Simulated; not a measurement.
# KYbSe2, r2SCAN: a self-consistent calculation at fixed positions

Program: an electronic-structure code (development build), plane waves with its own PAW datasets. The cell is a known structure type with other elements put in, then strained and with its atoms displaced. It was generated, and needn't be a real material.

## Input

Lengths are in Å, energies in eV and positions fractional. Keys for the starting density, mixing and convergence are left out.

```yaml
crystal:
  lattice:
    - [4.034139, -0.018861, 0.055212]
    - [-2.033404, 3.398934, 0.001537]
    - [0.112212, -2.19791, 7.073439]
  atoms:
    - { symbol: K, position: [0.994267, 0.001308, 0.998435] }
    - { symbol: Yb, position: [0.510153, 0.998489, 0.492162] }
    - { symbol: Se, position: [0.236463, 0.489555, 0.703011] }
    - { symbol: Se, position: [0.764296, 0.523802, 0.296096] }
kpoints:
  mp_grid: { grid: [5, 6, 3], shift: [0.5, 0.0, 0.5] }
magnetization:
  spin_polarized: true
scf:
  occupations: { method: fermi_dirac }
hamiltonian:
  pseudopotentials: { kind: paw }
  xc: r2scan
basis:
  ecutwfc: 500
```

## Result

- Free energy: -26311.2706 eV per cell, -6577.8177 eV per atom (its zero depends on the PAW datasets)
- Energy extrapolated to zero smearing: -26311.2362 eV per cell
- Valence electrons: 65
- k-points at the start of the run: 46
- Spin: collinear
- Total spin moment of the cell: about 0.9 μB

Electrons near each atom are the smooth valence density's integral over a sphere (radii in Å: K 1.40, Yb 1.40, Se 1.40). The spheres may overlap, only waves up to 11 Å⁻¹ are summed, and the values aren't ionic charges. The spin moments are the program's own, from other spheres that don't overlap.

| Atom | Electrons | Spin moment, μB |
|---|---|---|
| K 1 | 7.93 | 0.01 |
| Yb 2 | 22.13 | 0.70 |
| Se 3 | 15.25 | 0.06 |
| Se 4 | 15.30 | 0.05 |

Long-wave Fourier components of the smooth valence density, as the integral over the cell of the density times exp(-iG·r), in electrons:

| h k l | d, Å | Re | Im |
|---|---|---|---|
| 0 0 1 | 7.090 | -22.7 | -1.02 |
| 0 0 2 | 3.545 | 3.31 | 1.76 |
| 1 -1 0 | 3.427 | -11.4 | 1.55 |
| 1 0 0 | 3.424 | -9.78 | 1.33 |
| 0 1 -1 | 3.338 | -7.43 | 0.39 |
| 1 -1 1 | 3.323 | 0.28 | -1.08 |
| 1 0 -1 | 3.251 | -0.20 | -1.68 |
| 0 1 0 | 3.245 | -0.42 | 1.08 |
| 1 0 1 | 2.939 | 41.2 | 0.00 |
| 1 -1 -1 | 2.892 | 41.1 | -1.03 |
| 0 1 -2 | 2.836 | 39.2 | -2.42 |
| 1 -1 2 | 2.714 | 0.17 | 0.41 |
| 0 1 1 | 2.674 | -2.79 | -1.19 |
| 1 0 -2 | 2.638 | -0.85 | 2.43 |

This state isn't known to be the ground state.
